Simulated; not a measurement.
# C2B4Li4, a composed functional: a self-consistent calculation at fixed positions

Program: an electronic-structure code (development build), plane waves with its own PAW datasets. The cell is strained, with displaced atoms. It was generated, and needn't be a real material.

## Input

Lengths are in Å, energies in eV and positions fractional. Keys for the starting density, mixing and convergence are left out.

```yaml
crystal:
  lattice:
    - [4.196082, -0.017098, -0.042999]
    - [-0.017098, 3.846423, -0.145227]
    - [-0.073818, -0.24932, 7.036793]
  atoms:
    - { symbol: C, position: [0.995425, 0.510953, 0.222672] }
    - { symbol: C, position: [0.530367, 0.032974, 0.78548] }
    - { symbol: B, position: [0.262433, 0.526059, 0.049697] }
    - { symbol: B, position: [0.526736, 0.781409, 0.965496] }
    - { symbol: B, position: [0.767111, 0.499089, 0.042774] }
    - { symbol: B, position: [0.499677, 0.248623, 0.964448] }
    - { symbol: Li, position: [0.052966, 0.00503, 0.521204] }
    - { symbol: Li, position: [0.523028, 0.497357, 0.505948] }
    - { symbol: Li, position: [0.483655, 0.967105, 0.214182] }
    - { symbol: Li, position: [0.010393, 0.560348, 0.796622] }
kpoints:
  mp_grid: { grid: [4, 5, 3], shift: [0.0, 0.5, 0.0] }
magnetization:
  spin_polarized: false
scf:
  occupations: { method: gaussian, width: 0.0338 }
  lower_state_search: "off"
hamiltonian:
  pseudopotentials: { kind: paw }
  xc: { exchange: rpbe, correlation: lyp }
basis:
  ecutwfc: 420
```

## Result

- Free energy: -1948.6381 eV per cell, -194.8638 eV per atom (its zero depends on the PAW datasets)
- Energy extrapolated to zero smearing: -1948.6374 eV per cell
- Valence electrons: 32
- k-points at the start of the run: 31
- Spin: not polarised

Electrons near each atom are the smooth valence density's integral over a sphere (radii in Å: C 1.06, B 1.15, Li 1.40). The spheres may overlap, only waves up to 11 Å⁻¹ are summed, and the values aren't ionic charges.

| Atom | Electrons |
|---|---|
| C 1 | 3.73 |
| C 2 | 3.88 |
| B 3 | 3.55 |
| B 4 | 3.69 |
| B 5 | 3.72 |
| B 6 | 4.10 |
| Li 7 | 2.50 |
| Li 8 | 2.44 |
| Li 9 | 3.24 |
| Li 10 | 2.97 |

Long-wave Fourier components of the smooth valence density, as its integral over the cell times exp(-iG·r), in electrons:

| h k l | d, Å | Re | Im |
|---|---|---|---|
| 0 0 1 | 7.021 | 7.81 | 0.01 |
| 1 0 0 | 4.195 | -4.07 | 0.24 |
| 0 1 0 | 3.839 | -3.30 | 1.02 |
| 1 0 -1 | 3.635 | -2.86 | 2.96 |
| 1 0 1 | 3.568 | -3.99 | -1.54 |
| 0 0 2 | 3.511 | 1.42 | -0.66 |
| 0 1 -1 | 3.477 | -3.47 | -2.30 |
| 0 1 1 | 3.269 | -2.18 | 3.18 |
| 1 -1 0 | 2.846 | -4.79 | -1.47 |
| 1 1 0 | 2.818 | -4.45 | 0.38 |
| 1 0 -2 | 2.721 | -1.87 | 0.60 |
| 0 1 -2 | 2.691 | -2.11 | -1.19 |
| 1 1 -1 | 2.679 | -3.21 | 0.76 |
| 1 -1 1 | 2.675 | -4.47 | 1.03 |

This state isn't known to be the ground state.
